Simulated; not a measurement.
# Bi3Mo3, a composed functional: a self-consistent calculation at fixed positions

Program: an electronic-structure code (development build), plane waves with its own PAW datasets. The cell is a known structure type with other elements put in, at an estimated volume. It was generated, and needn't be a real material.

## Input

Lengths are in Å, energies in eV and positions fractional. Keys for the starting density, mixing and convergence are left out.

```yaml
crystal:
  lattice:
    - [2.81685508, 4.87893455, 0.0]
    - [-2.81685508, 4.87893455, 0.0]
    - [0.0, 0.0, 4.66276316]
  atoms:
    - { symbol: Bi, position: [0.5, 0.5, 0.0] }
    - { symbol: Bi, position: [0.5, 0.0, 0.0] }
    - { symbol: Bi, position: [0.0, 0.5, 0.0] }
    - { symbol: Mo, position: [0.0, 0.0, 0.0], spin: 2.0 }
    - { symbol: Mo, position: [0.3333, 0.3334, 0.5], spin: 2.0 }
    - { symbol: Mo, position: [0.6666, 0.6667, 0.5], spin: 2.0 }
kpoints:
  mp_grid: { grid: [4, 4, 4], shift: [0, 0, 0] }
magnetization:
  spin_polarized: true
scf:
  occupations: { method: fermi_dirac }
hamiltonian:
  pseudopotentials: { kind: paw }
  xc:
    exchange: pbe
    correlation: pbe
    exx: { coeff: 0.396, omega: 0.193 }
basis:
  ecutwfc: 420
```

## Result

- Free energy: -52073.8431 eV per cell, -8678.9738 eV per atom (its zero depends on the PAW datasets)
- Energy extrapolated to zero smearing: -52073.8141 eV per cell
- Valence electrons: 87
- k-points at the start of the run: 21
- Spin: collinear
- Total spin moment of the cell: about 2.6 μB

Electrons near each atom are the smooth valence density's integral over a sphere (radii in Å: Bi 1.40, Mo 1.40). The spheres may overlap, only waves up to 11 Å⁻¹ are summed, and the values aren't ionic charges. The spin moments are the program's own, from other spheres that don't overlap.

| Atom | Electrons | Spin moment, μB |
|---|---|---|
| Bi 1 | 13.39 | -0.01 |
| Bi 2 | 13.39 | -0.01 |
| Bi 3 | 13.39 | -0.01 |
| Mo 4 | 12.65 | -2.71 |
| Mo 5 | 12.65 | 2.50 |
| Mo 6 | 12.65 | 2.50 |

Long-wave Fourier components of the smooth valence density, as its integral over the cell times exp(-iG·r), in electrons:

| h k l | d, Å | Re | Im |
|---|---|---|---|
| 0 1 0 | 4.879 | -11.4 | 0.00 |
| 1 0 0 | 4.879 | -11.4 | 0.00 |
| 1 1 0 | 4.879 | -11.4 | 0.00 |
| 0 0 1 | 4.663 | 22.7 | 0.00 |
| 0 1 1 | 3.371 | 8.45 | 0.00 |
| 0 1 -1 | 3.371 | 8.45 | 0.00 |
| 1 0 1 | 3.371 | 8.45 | 0.00 |
| 1 0 -1 | 3.371 | 8.45 | 0.00 |
| 1 1 1 | 3.371 | 8.45 | 0.00 |
| 1 1 -1 | 3.371 | 8.45 | 0.00 |
| 1 -1 0 | 2.817 | 14.3 | 0.01 |
| 1 2 0 | 2.817 | 14.3 | 0.00 |
| 2 1 0 | 2.817 | 14.3 | 0.00 |
| 0 2 0 | 2.439 | 18.3 | 0.00 |

This state isn't known to be the ground state.
